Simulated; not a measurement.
# Au2Cr2S4, r2SCAN +U: a self-consistent calculation at fixed positions

Program: an electronic-structure code (development build), plane waves with its own PAW datasets. The cell is strained, with displaced atoms. It was generated, and needn't be a real material.

## Input

Lengths are in Å, energies in eV and positions fractional. Keys for the starting density, mixing and convergence are left out.

```yaml
crystal:
  lattice:
    - [5.195524, 3.015368, 0.046795]
    - [-1.776501, 3.092721, 0.017668]
    - [-1.724251, 1.102985, 7.272914]
  atoms:
    - { symbol: Au, position: [0.438821, 0.754283, 0.492601] }
    - { symbol: Au, position: [0.951532, 0.225645, 0.549383] }
    - { symbol: Cr, position: [0.183257, 0.474827, 0.016996] }
    - { symbol: Cr, position: [0.652567, 0.001544, 0.001421] }
    - { symbol: S, position: [0.466336, 0.589295, 0.812684] }
    - { symbol: S, position: [0.957082, 0.051617, 0.804191] }
    - { symbol: S, position: [0.351679, 0.911315, 0.157789] }
    - { symbol: S, position: [0.862664, 0.388426, 0.177791] }
kpoints:
  mp_grid: { grid: [3, 5, 3], shift: [0.0, 0.0, 0.0] }
magnetization:
  spin_polarized: true
scf:
  occupations: { method: gaussian, width: 0.0237 }
hamiltonian:
  pseudopotentials: { kind: paw }
  xc: r2scan
  hubbard:
    projectors: all-electron-ortho-atomic
    sites: [{ species: Cr, l: d, u_eff: 4.86 }]
basis:
  ecutwfc: 500
```

## Result

- Free energy: -36713.1374 eV per cell, -4589.1422 eV per atom (its zero depends on the PAW datasets)
- Energy extrapolated to zero smearing: -36713.1374 eV per cell
- Valence electrons: 90
- k-points at the start of the run: 23
- Spin: collinear
- Total spin moment of the cell: about 6.0 μB

Electrons near each atom are the smooth valence density's integral over a sphere (radii in Å: Au 1.40, Cr 1.40, S 1.32). The spheres may overlap, only waves up to 11 Å⁻¹ are summed, and the values aren't ionic charges. The spin moments are the program's own, from other spheres that don't overlap.

| Atom | Electrons | Spin moment, μB |
|---|---|---|
| Au 1 | 17.79 | -0.03 |
| Au 2 | 18.28 | -0.06 |
| Cr 3 | 13.49 | 2.98 |
| Cr 4 | 13.36 | 3.00 |
| S 5 | 5.54 | -0.18 |
| S 6 | 6.39 | -0.14 |
| S 7 | 5.70 | -0.16 |
| S 8 | 5.42 | -0.20 |

Long-wave Fourier components of the smooth valence density, as its integral over the cell times exp(-iG·r), in electrons:

| h k l | d, Å | Re | Im |
|---|---|---|---|
| 0 0 1 | 7.271 | 0.64 | 3.72 |
| 1 0 0 | 5.963 | -1.42 | -2.34 |
| 1 0 -1 | 4.912 | 0.86 | -4.51 |
| 1 0 1 | 4.359 | -4.76 | 4.18 |
| 0 0 2 | 3.635 | 36.4 | -10.3 |
| 0 1 1 | 3.472 | 1.63 | -0.31 |
| 0 1 0 | 3.456 | 3.07 | -1.20 |
| 1 0 -2 | 3.287 | -4.78 | 6.03 |
| 1 1 0 | 3.036 | 3.83 | -12.4 |
| 1 -1 -1 | 3.031 | 3.80 | -13.0 |
| 2 0 0 | 2.981 | 11.9 | 6.54 |
| 1 1 1 | 2.970 | -17.5 | 39.9 |
| 1 0 2 | 2.949 | -3.65 | -11.1 |
| 1 -1 0 | 2.946 | -15.0 | 40.1 |

This state isn't known to be the ground state.
